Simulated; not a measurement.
# K4Cl3Br, PBE: a self-consistent calculation at fixed positions

Program: an electronic-structure code (development build), plane waves with its own PAW datasets. The cell is a known structure type with other elements put in, then strained and with its atoms displaced. It was generated, and needn't be a real material.

## Input

Lengths are in Å, energies in eV and positions fractional. Keys for the starting density, mixing and convergence are left out.

```yaml
crystal:
  lattice:
    - [6.642581, -0.011292, -0.024409]
    - [-0.011292, 6.691629, 0.006096]
    - [-0.024409, 0.006096, 6.715185]
  atoms:
    - { symbol: K, position: [0.035636, 0.947466, 0.002008] }
    - { symbol: K, position: [0.488301, 0.510824, 0.000136] }
    - { symbol: K, position: [0.480852, 0.011887, 0.506226] }
    - { symbol: K, position: [0.988064, 0.509015, 0.476505] }
    - { symbol: Cl, position: [0.994316, 0.50032, 0.006826] }
    - { symbol: Cl, position: [0.009001, 0.002845, 0.474701] }
    - { symbol: Cl, position: [0.496676, 0.012973, 0.984128] }
    - { symbol: Br, position: [0.51281, 0.484465, 0.503542] }
kpoints:
  mp_grid: { grid: [3, 3, 3], shift: [0.0, 0.0, 0.0] }
magnetization:
  spin_polarized: false
scf:
  occupations: { method: fermi_dirac, width: 0.0507 }
  lower_state_search: "off"
hamiltonian:
  pseudopotentials: { kind: paw }
  xc: pbe
basis:
  ecutwfc: 420
```

## Result

- Free energy: -12187.8358 eV per cell, -1523.4795 eV per atom (its zero depends on the PAW datasets)
- Energy extrapolated to zero smearing: -12187.8358 eV per cell
- Valence electrons: 64
- k-points at the start of the run: 14
- Spin: not polarised

Electrons near each atom are the smooth valence density's integral over a sphere (radii in Å: K 1.40, Cl 1.28, Br 1.40). The spheres may overlap, only waves up to 11 Å⁻¹ are summed, and the values aren't ionic charges.

| Atom | Electrons |
|---|---|
| K 1 | 7.81 |
| K 2 | 7.80 |
| K 3 | 7.81 |
| K 4 | 7.81 |
| Cl 5 | 6.20 |
| Cl 6 | 6.20 |
| Cl 7 | 6.20 |
| Br 8 | 6.10 |

Long-wave Fourier components of the smooth valence density, as its integral over the cell times exp(-iG·r), in electrons:

| h k l | d, Å | Re | Im |
|---|---|---|---|
| 0 0 1 | 6.715 | 0.39 | -1.44 |
| 0 1 0 | 6.692 | -0.13 | 1.63 |
| 1 0 0 | 6.642 | 0.14 | -2.37 |
| 0 1 1 | 4.744 | -0.69 | 3.93 |
| 1 0 -1 | 4.740 | -0.50 | 1.42 |
| 0 1 -1 | 4.736 | -0.98 | 1.96 |
| 1 -1 0 | 4.722 | -1.38 | -6.72 |
| 1 1 0 | 4.706 | -0.47 | 0.14 |
| 1 0 1 | 4.705 | -0.41 | -4.82 |
| 1 -1 -1 | 3.874 | 4.86 | 0.24 |
| 1 1 -1 | 3.861 | 5.89 | 1.83 |
| 1 -1 1 | 3.851 | 4.72 | -0.46 |
| 1 1 1 | 3.847 | 5.74 | 1.12 |
| 0 0 2 | 3.357 | 37.6 | 2.64 |

This state isn't known to be the ground state.
